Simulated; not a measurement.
# SnTiCo2, a composed functional: a self-consistent calculation at fixed positions

Program: an electronic-structure code (development build), plane waves with its own PAW datasets. The cell is a known structure type with other elements put in, at an estimated volume. It was generated, and needn't be a real material.

## Input

Lengths are in Å, energies in eV and positions fractional. Keys for the starting density, mixing and convergence are left out.

```yaml
crystal:
  lattice:
    - [0.0, 3.090212, 3.090212]
    - [3.090212, 0.0, 3.090212]
    - [3.090212, 3.090212, 0.0]
  atoms:
    - { symbol: Sn, position: [0.0, 0.0, 0.0] }
    - { symbol: Ti, position: [0.5, 0.5, 0.5] }
    - { symbol: Co, position: [0.25, 0.25, 0.25] }
    - { symbol: Co, position: [0.75, 0.75, 0.75] }
kpoints:
  mp_grid: { grid: [5, 5, 5], shift: [0.0, 0.0, 0.0] }
magnetization:
  spin_polarized: false
scf:
  occupations: { method: gaussian, width: 0.016 }
  lower_state_search: "off"
hamiltonian:
  pseudopotentials: { kind: paw }
  xc: { exchange: r2scan, correlation: pbesol }
basis:
  ecutwfc: 500
```

## Result

- Free energy: -18827.5014 eV per cell, -4706.8753 eV per atom (its zero depends on the PAW datasets)
- Energy extrapolated to zero smearing: -18827.5011 eV per cell
- Valence electrons: 60
- k-points at the start of the run: 10
- Spin: not polarised

Electrons near each atom are the smooth valence density's integral over a sphere (radii in Å: Sn 1.40, Ti 1.40, Co 1.39). The spheres may overlap, only waves up to 11 Å⁻¹ are summed, and the values aren't ionic charges.

| Atom | Electrons |
|---|---|
| Sn 1 | 12.40 |
| Ti 2 | 10.78 |
| Co 3 | 16.84 |
| Co 4 | 16.84 |

Long-wave Fourier components of the smooth valence density, as its integral over the cell times exp(-iG·r), in electrons:

| h k l | d, Å | Re | Im |
|---|---|---|---|
| 0 0 1 | 3.568 | 1.11 | 0.00 |
| 0 1 0 | 3.568 | 1.11 | 0.00 |
| 1 0 0 | 3.568 | 1.11 | 0.00 |
| 1 1 1 | 3.568 | 1.11 | 0.00 |
| 0 1 1 | 3.090 | -9.94 | 0.00 |
| 1 0 1 | 3.090 | -9.94 | 0.00 |
| 1 1 0 | 3.090 | -9.94 | 0.00 |
| 1 2 1 | 2.185 | 31.8 | 0.00 |
| 2 1 1 | 2.185 | 31.8 | 0.00 |
| 0 1 -1 | 2.185 | 31.8 | 0.00 |
| 1 0 -1 | 2.185 | 31.8 | 0.00 |
| 1 1 2 | 2.185 | 31.8 | 0.00 |
| 1 -1 0 | 2.185 | 31.8 | 0.00 |
| 0 1 2 | 1.863 | 0.40 | 0.00 |

This state isn't known to be the ground state.
